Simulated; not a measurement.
# Eu2Se2, PBEsol +U: a self-consistent calculation at fixed positions

Program: an electronic-structure code (development build), plane waves with its own PAW datasets. The cell is a known structure type with other elements put in, at an estimated volume. It was generated, and needn't be a real material.

## Input

Lengths are in Å, energies in eV and positions fractional. Keys for the starting density, mixing and convergence are left out.

```yaml
crystal:
  lattice:
    - [6.11836736, 3.05918368, 3.05918368]
    - [3.05918368, 6.11836736, 3.05918368]
    - [3.05918368, 3.05918368, 6.11836736]
  atoms:
    - { symbol: Eu, position: [0.0, 0.0, 0.0], spin: 7.0 }
    - { symbol: Eu, position: [0.5, 0.5, 0.5], spin: 7.0 }
    - { symbol: Se, position: [0.25, 0.25, 0.25] }
    - { symbol: Se, position: [0.75, 0.75, 0.75] }
kpoints:
  mp_grid: { grid: [5, 5, 5], shift: [0.5, 0.5, 0.5] }
magnetization:
  spin_polarized: true
scf:
  occupations: { method: fermi_dirac, width: 0.0574 }
hamiltonian:
  pseudopotentials: { kind: paw }
  xc: pbesol
  hubbard:
    projectors: all-electron-ortho-atomic
    sites: [{ species: Eu, l: f, u_eff: 3.32 }]
basis:
  ecutwfc: 420
```

## Result

- Free energy: -28185.0669 eV per cell, -7046.2667 eV per atom (its zero depends on the PAW datasets)
- Energy extrapolated to zero smearing: -28185.0648 eV per cell
- Valence electrons: 66
- k-points at the start of the run: 19
- Spin: collinear
- Total spin moment of the cell: about 14.0 μB

Electrons near each atom are the smooth valence density's integral over a sphere (radii in Å: Eu 1.40, Se 1.40). The spheres may overlap, only waves up to 11 Å⁻¹ are summed, and the values aren't ionic charges. The spin moments are the program's own, from other spheres that don't overlap.

| Atom | Electrons | Spin moment, μB |
|---|---|---|
| Eu 1 | 14.84 | 6.86 |
| Eu 2 | 14.84 | 6.86 |
| Se 3 | 15.07 | -0.07 |
| Se 4 | 15.07 | -0.07 |

Long-wave Fourier components of the smooth valence density, as its integral over the cell times exp(-iG·r), in electrons:

| h k l | d, Å | Re | Im |
|---|---|---|---|
| 0 1 1 | 3.532 | -1.92 | 0.00 |
| 1 0 1 | 3.532 | -1.92 | 0.00 |
| 1 1 0 | 3.532 | -1.92 | 0.00 |
| 2 2 2 | 3.532 | -1.91 | 0.00 |
| 1 2 1 | 3.059 | 42.1 | 0.00 |
| 2 1 1 | 3.059 | 42.1 | 0.00 |
| 1 1 2 | 3.059 | 42.1 | 0.00 |
| 1 0 -1 | 2.163 | 30.4 | 0.00 |
| 1 -1 0 | 2.163 | 30.4 | 0.00 |
| 2 3 3 | 2.163 | 30.4 | 0.00 |
| 3 2 3 | 2.163 | 30.4 | 0.00 |
| 3 3 2 | 2.163 | 30.4 | 0.00 |
| 0 1 -1 | 2.163 | 30.4 | 0.00 |
| 4 3 3 | 1.845 | -3.60 | 0.00 |

This state isn't known to be the ground state.
